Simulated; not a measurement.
# H2O2RuC2, r2SCAN with spin-orbit coupling: a self-consistent calculation at fixed positions

Program: an electronic-structure code (development build), plane waves with its own PAW datasets. The cell is a known structure type with other elements put in, at an estimated volume. It was generated, and needn't be a real material.

## Input

Lengths are in Å, energies in eV and positions fractional. Keys for the starting density, mixing and convergence are left out.

```yaml
crystal:
  lattice:
    - [2.690538, 0.0, 0.0]
    - [-1.345269, 2.330079, 0.0]
    - [0.0, 0.0, 28.599038]
  atoms:
    - { symbol: H, position: [0.66667, 0.33333, 0.38533] }
    - { symbol: O, position: [0.66667, 0.33333, 0.41826] }
    - { symbol: Ru, position: [0.0, 0.0, 0.45852], spin: 2, spin_axis: [1.0, 0.0, 0.0] }
    - { symbol: O, position: [0.33333, 0.66667, 0.49822] }
    - { symbol: H, position: [0.33333, 0.66667, 0.53125] }
    - { symbol: C, position: [0.33333, 0.66667, 0.61751] }
    - { symbol: C, position: [0.66667, 0.33333, 0.6175] }
kpoints:
  mp_grid: { grid: [8, 8, 1], shift: [0.0, 0.0, 0.5] }
magnetization:
  noncollinear: true
  spin_orbit: true
scf:
  occupations: { method: fermi_dirac }
hamiltonian:
  pseudopotentials: { kind: paw_fr }
  xc: r2scan
basis:
  ecutwfc: 500
```

## Result

- Free energy: -7550.9972 eV per cell, -1078.7139 eV per atom (its zero depends on the PAW datasets)
- Energy extrapolated to zero smearing: -7550.9684 eV per cell
- Valence electrons: 38
- k-points at the start of the run: 36
- Spin: spinor wavefunctions
- Total spin moment of the cell: about (0.3, 0.0, 0.0) μB

Electrons near each atom are the smooth valence density's integral over a sphere (radii in Å: H 0.66, O 0.95, Ru 1.40, C 1.06). The spheres may overlap, only waves up to 11 Å⁻¹ are summed, and the values aren't ionic charges. The spin moments are the program's own, under a smooth weight round each atom that overlaps its neighbours', so an atom can show some of a neighbour's spin and they needn't add up to the total.

| Atom | Electrons | Spin moment (x, y, z), μB |
|---|---|---|
| H 1 | 1.12 | 0.04, 0.00, 0.00 |
| O 2 | 6.14 | 0.05, 0.00, 0.00 |
| Ru 3 | 16.80 | 0.16, 0.00, 0.00 |
| O 4 | 6.15 | 0.04, 0.00, 0.00 |
| H 5 | 1.10 | 0.01, 0.00, 0.00 |
| C 6 | 4.18 | 0.00, 0.00, 0.00 |
| C 7 | 4.18 | 0.00, 0.00, 0.00 |

Long-wave Fourier components of the smooth valence density, as its integral over the cell times exp(-iG·r), in electrons:

| h k l | d, Å | Re | Im |
|---|---|---|---|
| 0 0 1 | 28.599 | -34.1 | -2.20 |
| 0 0 2 | 14.300 | 24.2 | 5.77 |
| 0 0 3 | 9.533 | -12.4 | -10.9 |
| 0 0 4 | 7.150 | 3.05 | 16.1 |
| 0 0 5 | 5.720 | 1.55 | -19.1 |
| 0 0 6 | 4.766 | -1.71 | 18.3 |
| 0 0 7 | 4.086 | -0.33 | -13.7 |
| 0 0 8 | 3.575 | 2.03 | 7.14 |
| 0 0 9 | 3.178 | -1.97 | -1.05 |
| 0 0 10 | 2.860 | 0.25 | -2.54 |
| 0 0 11 | 2.600 | 1.99 | 3.11 |
| 0 0 12 | 2.383 | -3.45 | -1.57 |
| 0 1 0 | 2.330 | 1.68 | 0.00 |
| 1 0 0 | 2.330 | 1.68 | 0.00 |

This state isn't known to be the ground state.
